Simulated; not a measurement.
# As4Sc4, a composed functional: a self-consistent calculation at fixed positions

Program: an electronic-structure code (development build), plane waves with its own PAW datasets. The cell is strained, with displaced atoms. It was generated, and needn't be a real material.

## Input

Lengths are in Å, energies in eV and positions fractional. Keys for the starting density, mixing and convergence are left out.

```yaml
crystal:
  lattice:
    - [-5.362562, 0.016892, 0.036805]
    - [-0.036805, 0.009686, 5.335964]
    - [2.645986, 5.345214, 2.659265]
  atoms:
    - { symbol: As, position: [0.770161, 0.215566, 0.573668] }
    - { symbol: As, position: [0.226477, 0.728747, 0.480074] }
    - { symbol: As, position: [0.990885, 0.46759, 0.956169] }
    - { symbol: As, position: [0.468573, 0.998935, 0.951622] }
    - { symbol: Sc, position: [0.032684, 0.016076, 0.99402] }
    - { symbol: Sc, position: [0.514261, 0.496252, 0.006784] }
    - { symbol: Sc, position: [0.725884, 0.748356, 0.473324] }
    - { symbol: Sc, position: [0.243109, 0.159433, 0.512263] }
kpoints:
  mp_grid: { grid: [4, 4, 4], shift: [0.0, 0.0, 0.5] }
magnetization:
  spin_polarized: false
scf:
  occupations: { method: gaussian, width: 0.2733 }
  lower_state_search: "off"
hamiltonian:
  pseudopotentials: { kind: paw }
  xc: { exchange: r2scan, correlation: pbe }
basis:
  ecutwfc: 500
```

## Result

- Free energy: -28028.2293 eV per cell, -3503.5287 eV per atom (its zero depends on the PAW datasets)
- Energy extrapolated to zero smearing: -28028.2168 eV per cell
- Valence electrons: 104
- k-points at the start of the run: 32
- Spin: not polarised

Electrons near each atom are the smooth valence density's integral over a sphere (radii in Å: As 1.40, Sc 1.40). The spheres may overlap, only waves up to 11 Å⁻¹ are summed, and the values aren't ionic charges.

| Atom | Electrons |
|---|---|
| As 1 | 14.53 |
| As 2 | 14.49 |
| As 3 | 14.50 |
| As 4 | 14.58 |
| Sc 5 | 10.05 |
| Sc 6 | 9.48 |
| Sc 7 | 9.59 |
| Sc 8 | 9.76 |

Long-wave Fourier components of the smooth valence density, as its integral over the cell times exp(-iG·r), in electrons:

| h k l | d, Å | Re | Im |
|---|---|---|---|
| 0 0 1 | 5.349 | 0.53 | 10.9 |
| 1 0 0 | 4.806 | 2.74 | -2.87 |
| 1 0 -1 | 4.782 | 2.36 | -2.40 |
| 0 1 1 | 4.781 | 4.70 | -3.17 |
| 0 1 0 | 4.768 | 5.84 | -2.03 |
| 1 1 0 | 3.808 | 1.26 | -9.50 |
| 1 -1 -1 | 3.756 | 1.60 | 8.05 |
| 1 1 1 | 3.113 | -12.9 | -7.78 |
| 1 1 -1 | 3.092 | -15.8 | -4.16 |
| 1 -1 0 | 3.077 | -15.7 | -0.86 |
| 1 -1 -2 | 3.071 | -11.0 | 2.65 |
| 1 0 1 | 2.978 | -5.45 | -0.15 |
| 0 1 2 | 2.970 | -8.99 | 0.95 |
| 1 0 -2 | 2.961 | -6.43 | -5.46 |

This state isn't known to be the ground state.
